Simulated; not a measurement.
# Sr2MoFeO6, r2SCAN: a self-consistent calculation at fixed positions

Program: an electronic-structure code (development build), plane waves with its own PAW datasets. The cell is strained, with displaced atoms. It was generated, and needn't be a real material.

## Input

Lengths are in Å, energies in eV and positions fractional. Keys for the starting density, mixing and convergence are left out.

```yaml
crystal:
  lattice:
    - [0.074179, 5.578305, 0.018437]
    - [5.699209, 0.074179, 0.039971]
    - [2.858335, 2.813161, -4.049123]
  atoms:
    - { symbol: Sr, position: [0.748729, 0.261521, 0.493023] }
    - { symbol: Sr, position: [0.253641, 0.748284, 0.483284] }
    - { symbol: Mo, position: [0.509091, 0.498978, 0.994695] }
    - { symbol: Fe, position: [0.003244, 0.994422, 0.010028] }
    - { symbol: O, position: [0.22562, 0.215441, 0.55295] }
    - { symbol: O, position: [0.762173, 0.77215, 0.475736] }
    - { symbol: O, position: [0.245118, 0.263176, 0.993645] }
    - { symbol: O, position: [0.254173, 0.756297, 0.999811] }
    - { symbol: O, position: [0.758676, 0.748715, 0.98967] }
    - { symbol: O, position: [0.758045, 0.264684, 0.996501] }
kpoints:
  mp_grid: { grid: [4, 4, 5], shift: [0.5, 0.0, 0.5] }
magnetization:
  spin_polarized: false
scf:
  occupations: { method: fermi_dirac }
  lower_state_search: "off"
hamiltonian:
  pseudopotentials: { kind: paw }
  xc: r2scan
basis:
  ecutwfc: 500
```

## Result

- Free energy: -19982.9535 eV per cell, -1998.2953 eV per atom (its zero depends on the PAW datasets)
- Energy extrapolated to zero smearing: -19982.9164 eV per cell
- Valence electrons: 86
- k-points at the start of the run: 40
- Spin: not polarised

Electrons near each atom are the smooth valence density's integral over a sphere (radii in Å: Sr 1.40, Mo 1.40, Fe 1.40, O 0.95). The spheres may overlap, only waves up to 11 Å⁻¹ are summed, and the values aren't ionic charges.

| Atom | Electrons |
|---|---|
| Sr 1 | 7.98 |
| Sr 2 | 7.99 |
| Mo 3 | 12.92 |
| Fe 4 | 16.50 |
| O 5 | 5.67 |
| O 6 | 5.70 |
| O 7 | 5.69 |
| O 8 | 5.71 |
| O 9 | 5.69 |
| O 10 | 5.73 |

Long-wave Fourier components of the smooth valence density, as the integral over the cell of the density times exp(-iG·r), in electrons:

| h k l | d, Å | Re | Im |
|---|---|---|---|
| 0 1 0 | 4.701 | 3.73 | 0.55 |
| 0 1 1 | 4.641 | 4.06 | -0.72 |
| 1 0 0 | 4.617 | 4.83 | 0.30 |
| 1 0 1 | 4.590 | 4.67 | -0.95 |
| 0 0 1 | 4.078 | 20.8 | 0.17 |
| 1 1 1 | 4.039 | 20.5 | -2.37 |
| 1 -1 0 | 3.934 | 20.4 | -1.63 |
| 1 1 0 | 2.890 | 18.5 | -1.69 |
| 1 1 2 | 2.849 | 18.0 | -0.46 |
| 0 2 1 | 2.849 | 18.0 | 1.67 |
| 1 -1 1 | 2.839 | 18.2 | 0.42 |
| 1 -1 -1 | 2.824 | 17.8 | -2.20 |
| 2 0 1 | 2.788 | 17.5 | -1.00 |
| 0 1 -1 | 2.467 | 0.33 | 0.80 |

This state isn't known to be the ground state. Spin polarisation was switched off, and a magnetic state may lie much lower.
